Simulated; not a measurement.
# Gd3Zn11, PBE: a self-consistent calculation at fixed positions

Program: an electronic-structure code (development build), plane waves with its own PAW datasets. The cell is strained, with displaced atoms. It was generated, and needn't be a real material.

## Input

Lengths are in Å, energies in eV and positions fractional. Keys for the starting density, mixing and convergence are left out.

```yaml
crystal:
  lattice:
    - [-2.176057, 6.879757, 4.596884]
    - [4.451635, 0.044441, -0.015874]
    - [2.307311, 6.849454, -4.486458]
  atoms:
    - { symbol: Gd, position: [0.994226, 0.993084, 0.004351] }
    - { symbol: Zn, position: [0.498262, 0.510092, 0.48997] }
    - { symbol: Gd, position: [0.297753, 0.99097, 0.292737] }
    - { symbol: Gd, position: [0.70605, 0.007026, 0.706408] }
    - { symbol: Zn, position: [0.414368, 0.293191, 0.843413] }
    - { symbol: Zn, position: [0.144692, 0.283521, 0.590347] }
    - { symbol: Zn, position: [0.575804, 0.706546, 0.1552] }
    - { symbol: Zn, position: [0.853465, 0.724368, 0.416899] }
    - { symbol: Zn, position: [0.693713, 0.353243, 0.9808] }
    - { symbol: Zn, position: [0.008656, 0.349523, 0.309549] }
    - { symbol: Zn, position: [0.304933, 0.647622, 0.013119] }
    - { symbol: Zn, position: [0.988969, 0.661821, 0.698501] }
    - { symbol: Zn, position: [0.693862, 0.186944, 0.320116] }
    - { symbol: Zn, position: [0.309208, 0.810068, 0.686243] }
kpoints:
  mp_grid: { grid: [3, 5, 3], shift: [0.5, 0.0, 0.0] }
magnetization:
  spin_polarized: false
scf:
  occupations: { method: fermi_dirac }
  lower_state_search: "off"
hamiltonian:
  pseudopotentials: { kind: paw }
  xc: pbe
basis:
  ecutwfc: 420
```

## Result

- Free energy: -64489.2592 eV per cell, -4606.3757 eV per atom (its zero depends on the PAW datasets)
- Energy extrapolated to zero smearing: -64487.9146 eV per cell
- Valence electrons: 186
- k-points at the start of the run: 23
- Spin: not polarised

Electrons near each atom are the smooth valence density's integral over a sphere (radii in Å: Gd 1.40, Zn 1.40). The spheres may overlap, only waves up to 11 Å⁻¹ are summed, and the values aren't ionic charges.

| Atom | Electrons |
|---|---|
| Gd 1 | 15.77 |
| Zn 2 | 11.21 |
| Gd 3 | 15.83 |
| Gd 4 | 15.86 |
| Zn 5 | 11.22 |
| Zn 6 | 11.26 |
| Zn 7 | 11.26 |
| Zn 8 | 11.27 |
| Zn 9 | 11.25 |
| Zn 10 | 11.30 |
| Zn 11 | 11.25 |
| Zn 12 | 11.31 |
| Zn 13 | 11.14 |
| Zn 14 | 11.13 |

Long-wave Fourier components of the smooth valence density, as its integral over the cell times exp(-iG·r), in electrons:

| h k l | d, Å | Re | Im |
|---|---|---|---|
| 1 0 0 | 7.623 | -3.43 | 0.26 |
| 0 0 1 | 7.509 | -4.90 | 0.12 |
| 1 0 1 | 6.863 | -0.79 | 0.47 |
| 1 0 -1 | 4.533 | -10.4 | -1.34 |
| 0 1 1 | 4.258 | 1.75 | 0.36 |
| 1 -1 0 | 4.210 | 0.90 | 1.49 |
| 2 0 1 | 4.112 | 0.60 | -1.40 |
| 1 0 2 | 4.058 | -3.78 | -0.15 |
| 1 -1 -1 | 4.007 | 4.49 | -1.38 |
| 0 1 0 | 3.984 | 4.99 | 1.91 |
| 2 0 0 | 3.811 | -3.79 | 2.62 |
| 0 0 2 | 3.754 | -6.51 | 1.88 |
| 1 1 1 | 3.483 | -2.89 | -0.01 |
| 0 1 2 | 3.476 | 0.28 | -1.59 |

This state isn't known to be the ground state.
